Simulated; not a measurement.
# Ba2Ti2O6, PBE +U: a self-consistent calculation at fixed positions

Program: an electronic-structure code (development build), plane waves with its own PAW datasets. The cell matches entry 5910149 of the Crystallography Open Database, at 1.045 times its volume per atom.

## Input

Lengths are in Å, energies in eV and positions fractional. Keys for the starting density, mixing and convergence are left out.

```yaml
crystal:
  lattice:
    - [4.02830956, 0.0, 0.0]
    - [0.0, 4.02830956, 0.0]
    - [0.0, 0.0, 8.05661913]
  atoms:
    - { symbol: Ba, position: [0.0, 0.0, 0.0] }
    - { symbol: Ba, position: [0.0, 0.0, 0.5] }
    - { symbol: Ti, position: [0.5, 0.5, 0.25] }
    - { symbol: Ti, position: [0.5, 0.5, 0.75] }
    - { symbol: O, position: [0.5, 0.5, 0.0] }
    - { symbol: O, position: [0.5, 0.5, 0.5] }
    - { symbol: O, position: [0.0, 0.5, 0.25] }
    - { symbol: O, position: [0.0, 0.5, 0.75] }
    - { symbol: O, position: [0.5, 0.0, 0.25] }
    - { symbol: O, position: [0.5, 0.0, 0.75] }
kpoints:
  mp_grid: { grid: [5, 5, 3], shift: [0.5, 0.5, 0.0] }
magnetization:
  spin_polarized: false
scf:
  occupations: { method: fermi_dirac }
hamiltonian:
  pseudopotentials: { kind: paw }
  xc: pbe
  hubbard:
    projectors: all-electron-ortho-atomic
    sites: [{ species: Ti, l: d, u_eff: 1.68 }]
basis:
  ecutwfc: 420
```

## Result

- Free energy: -20316.1818 eV per cell, -2031.6182 eV per atom (its zero depends on the PAW datasets)
- Energy extrapolated to zero smearing: -20316.1817 eV per cell
- Valence electrons: 80
- k-points at the start of the run: 12
- Spin: not polarised

Electrons near each atom are the smooth valence density's integral over a sphere (radii in Å: Ba 1.40, Ti 1.40, O 0.95). The spheres may overlap, only waves up to 11 Å⁻¹ are summed, and the values aren't ionic charges.

| Atom | Electrons |
|---|---|
| Ba 1 | 7.44 |
| Ba 2 | 7.44 |
| Ti 3 | 11.54 |
| Ti 4 | 11.54 |
| O 5 | 5.70 |
| O 6 | 5.70 |
| O 7 | 5.70 |
| O 8 | 5.70 |
| O 9 | 5.70 |
| O 10 | 5.70 |

Eigenvalues of the Hubbard occupation matrices (for one spin):

- Ti 3 3d: 0.19 0.19 0.19 0.29 0.29
- Ti 4 3d: 0.19 0.19 0.19 0.29 0.29

Long-wave Fourier components of the smooth valence density, as its integral over the cell times exp(-iG·r), in electrons:

| h k l | d, Å | Re | Im |
|---|---|---|---|
| 0 0 2 | 4.028 | -17.0 | 0.00 |
| 0 1 0 | 4.028 | -17.0 | 0.00 |
| 1 0 0 | 4.028 | -17.0 | 0.00 |
| 0 1 2 | 2.848 | 11.1 | 0.00 |
| 0 1 -2 | 2.848 | 11.1 | 0.00 |
| 1 0 2 | 2.848 | 11.1 | 0.00 |
| 1 0 -2 | 2.848 | 11.1 | 0.00 |
| 1 1 0 | 2.848 | 11.1 | 0.00 |
| 1 -1 0 | 2.848 | 11.1 | 0.00 |
| 1 1 2 | 2.326 | 14.3 | 0.00 |
| 1 1 -2 | 2.326 | 14.3 | 0.00 |
| 1 -1 2 | 2.326 | 14.3 | 0.00 |
| 1 -1 -2 | 2.326 | 14.3 | 0.00 |
| 0 0 4 | 2.014 | 29.9 | 0.00 |

This state isn't known to be the ground state.
